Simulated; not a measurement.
# Pb2Ta6, r2SCAN: a self-consistent calculation at fixed positions

Program: an electronic-structure code (development build), plane waves with its own PAW datasets. The cell is a known structure type with other elements put in, at an estimated volume. It was generated, and needn't be a real material.

## Input

Lengths are in Å, energies in eV and positions fractional. Keys for the starting density, mixing and convergence are left out.

```yaml
crystal:
  lattice:
    - [5.187159, 0.0, 0.0]
    - [0.0, 5.187159, 0.0]
    - [0.0, 0.0, 5.187159]
  atoms:
    - { symbol: Pb, position: [0.0, 0.0, 0.0] }
    - { symbol: Pb, position: [0.5, 0.5, 0.5] }
    - { symbol: Ta, position: [0.25, 0.0, 0.5] }
    - { symbol: Ta, position: [0.5, 0.75, 0.0] }
    - { symbol: Ta, position: [0.75, 0.0, 0.5] }
    - { symbol: Ta, position: [0.5, 0.25, 0.0] }
    - { symbol: Ta, position: [0.0, 0.5, 0.75] }
    - { symbol: Ta, position: [0.0, 0.5, 0.25] }
kpoints:
  mp_grid: { grid: [4, 4, 4], shift: [0.0, 0.0, 0.0] }
magnetization:
  spin_polarized: false
scf:
  occupations: { method: fermi_dirac }
  lower_state_search: "off"
hamiltonian:
  pseudopotentials: { kind: paw }
  xc: r2scan
basis:
  ecutwfc: 500
```

## Result

- Free energy: -83505.3552 eV per cell, -10438.1694 eV per atom (its zero depends on the PAW datasets)
- Energy extrapolated to zero smearing: -83505.2502 eV per cell
- Valence electrons: 106
- k-points at the start of the run: 10
- Spin: not polarised

Electrons near each atom are the smooth valence density's integral over a sphere (radii in Å: Pb 1.40, Ta 1.40). The spheres may overlap, only waves up to 11 Å⁻¹ are summed, and the values aren't ionic charges.

| Atom | Electrons |
|---|---|
| Pb 1 | 12.60 |
| Pb 2 | 12.60 |
| Ta 3 | 11.46 |
| Ta 4 | 11.46 |
| Ta 5 | 11.46 |
| Ta 6 | 11.46 |
| Ta 7 | 11.46 |
| Ta 8 | 11.46 |

Long-wave Fourier components of the smooth valence density, as its integral over the cell times exp(-iG·r), in electrons:

| h k l | d, Å | Re | Im |
|---|---|---|---|
| 0 1 1 | 3.668 | 1.70 | 0.00 |
| 0 1 -1 | 3.668 | 1.70 | 0.00 |
| 1 0 1 | 3.668 | 1.70 | 0.00 |
| 1 0 -1 | 3.668 | 1.70 | 0.00 |
| 1 1 0 | 3.668 | 1.70 | 0.00 |
| 1 -1 0 | 3.668 | 1.70 | 0.00 |
| 0 0 2 | 2.594 | 23.7 | 0.00 |
| 0 2 0 | 2.594 | 23.7 | 0.00 |
| 2 0 0 | 2.594 | 23.7 | 0.00 |
| 0 1 2 | 2.320 | 18.0 | 0.00 |
| 0 1 -2 | 2.320 | 18.0 | 0.00 |
| 0 2 1 | 2.320 | -18.0 | 0.00 |
| 0 2 -1 | 2.320 | -18.0 | 0.00 |
| 1 0 2 | 2.320 | -18.0 | 0.00 |

This state isn't known to be the ground state.
